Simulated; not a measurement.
# Nd6Pd6P6, PBE: a self-consistent calculation at fixed positions

Program: an electronic-structure code (development build), plane waves with its own PAW datasets. The cell is a slab in vacuum. It was generated, and needn't be a real material.

## Input

Lengths are in Å, energies in eV and positions fractional. Keys for the starting density, mixing and convergence are left out.

```yaml
crystal:
  lattice:
    - [4.117041, 0.0, 0.0]
    - [-0.043936, 7.55628, 0.0]
    - [0.0, 0.0, 21.699736]
  atoms:
    - { symbol: Nd, position: [0.215711, 0.504724, 0.079243] }
    - { symbol: Nd, position: [0.81304, 0.525862, 0.24822] }
    - { symbol: Nd, position: [0.255839, 0.516213, 0.422129] }
    - { symbol: Nd, position: [0.260039, 0.997705, 0.087265] }
    - { symbol: Nd, position: [0.770913, 0.968415, 0.245275] }
    - { symbol: Nd, position: [0.217271, 0.039276, 0.409331] }
    - { symbol: Pd, position: [0.738954, 0.769915, 0.026104] }
    - { symbol: Pd, position: [0.192969, 0.746265, 0.194612] }
    - { symbol: Pd, position: [0.817764, 0.772765, 0.366069] }
    - { symbol: Pd, position: [0.757606, 0.290884, 0.150802] }
    - { symbol: Pd, position: [0.280834, 0.24122, 0.289411] }
    - { symbol: Pd, position: [0.749301, 0.304454, 0.459263] }
    - { symbol: P, position: [0.785942, 0.772776, 0.125635] }
    - { symbol: P, position: [0.279698, 0.78879, 0.304851] }
    - { symbol: P, position: [0.769657, 0.778025, 0.46065] }
    - { symbol: P, position: [0.77798, 0.264655, 0.023419] }
    - { symbol: P, position: [0.188937, 0.269821, 0.195206] }
    - { symbol: P, position: [0.770945, 0.282196, 0.355091] }
kpoints:
  mp_grid: { grid: [5, 3, 1], shift: [0.5, 0.0, 0.0] }
magnetization:
  spin_polarized: false
scf:
  occupations: { method: fermi_dirac }
  lower_state_search: "off"
hamiltonian:
  pseudopotentials: { kind: paw }
  xc: pbe
basis:
  ecutwfc: 420
```

## Result

- Free energy: -90359.0927 eV per cell, -5019.9496 eV per atom (its zero depends on the PAW datasets)
- Energy extrapolated to zero smearing: -90357.3512 eV per cell
- Valence electrons: 222
- k-points at the start of the run: 8
- Spin: not polarised

Electrons near each atom are the smooth valence density's integral over a sphere (radii in Å: Nd 1.40, Pd 1.40, P 1.39). The spheres may overlap, only waves up to 11 Å⁻¹ are summed, and the values aren't ionic charges.

| Atom | Electrons |
|---|---|
| Nd 1 | 11.56 |
| Nd 2 | 11.74 |
| Nd 3 | 11.63 |
| Nd 4 | 11.57 |
| Nd 5 | 11.71 |
| Nd 6 | 11.60 |
| Pd 7 | 17.39 |
| Pd 8 | 17.74 |
| Pd 9 | 17.88 |
| Pd 10 | 17.76 |
| Pd 11 | 17.70 |
| Pd 12 | 17.44 |
| P 13 | 5.17 |
| P 14 | 4.89 |
| P 15 | 4.88 |
| P 16 | 4.24 |
| P 17 | 5.71 |
| P 18 | 4.82 |

Long-wave Fourier components of the smooth valence density, as its integral over the cell times exp(-iG·r), in electrons:

| h k l | d, Å | Re | Im |
|---|---|---|---|
| 0 0 1 | 21.700 | 1.78 | -143 |
| 0 0 2 | 10.850 | -4.65 | 0.58 |
| 0 1 0 | 7.556 | -4.58 | 4.24 |
| 0 0 3 | 7.233 | -2.19 | -42.0 |
| 0 1 1 | 7.136 | 4.00 | 17.6 |
| 0 1 -1 | 7.136 | 1.92 | 16.1 |
| 0 1 2 | 6.201 | -2.83 | 6.38 |
| 0 1 -2 | 6.201 | -6.64 | 0.01 |
| 0 0 4 | 5.425 | 3.30 | 12.6 |
| 0 1 3 | 5.225 | 13.9 | 23.5 |
| 0 1 -3 | 5.225 | 9.03 | 17.2 |
| 0 1 4 | 4.407 | 3.31 | -10.3 |
| 0 1 -4 | 4.407 | -10.7 | 8.48 |
| 0 0 5 | 4.340 | 15.3 | -35.2 |

This state isn't known to be the ground state.
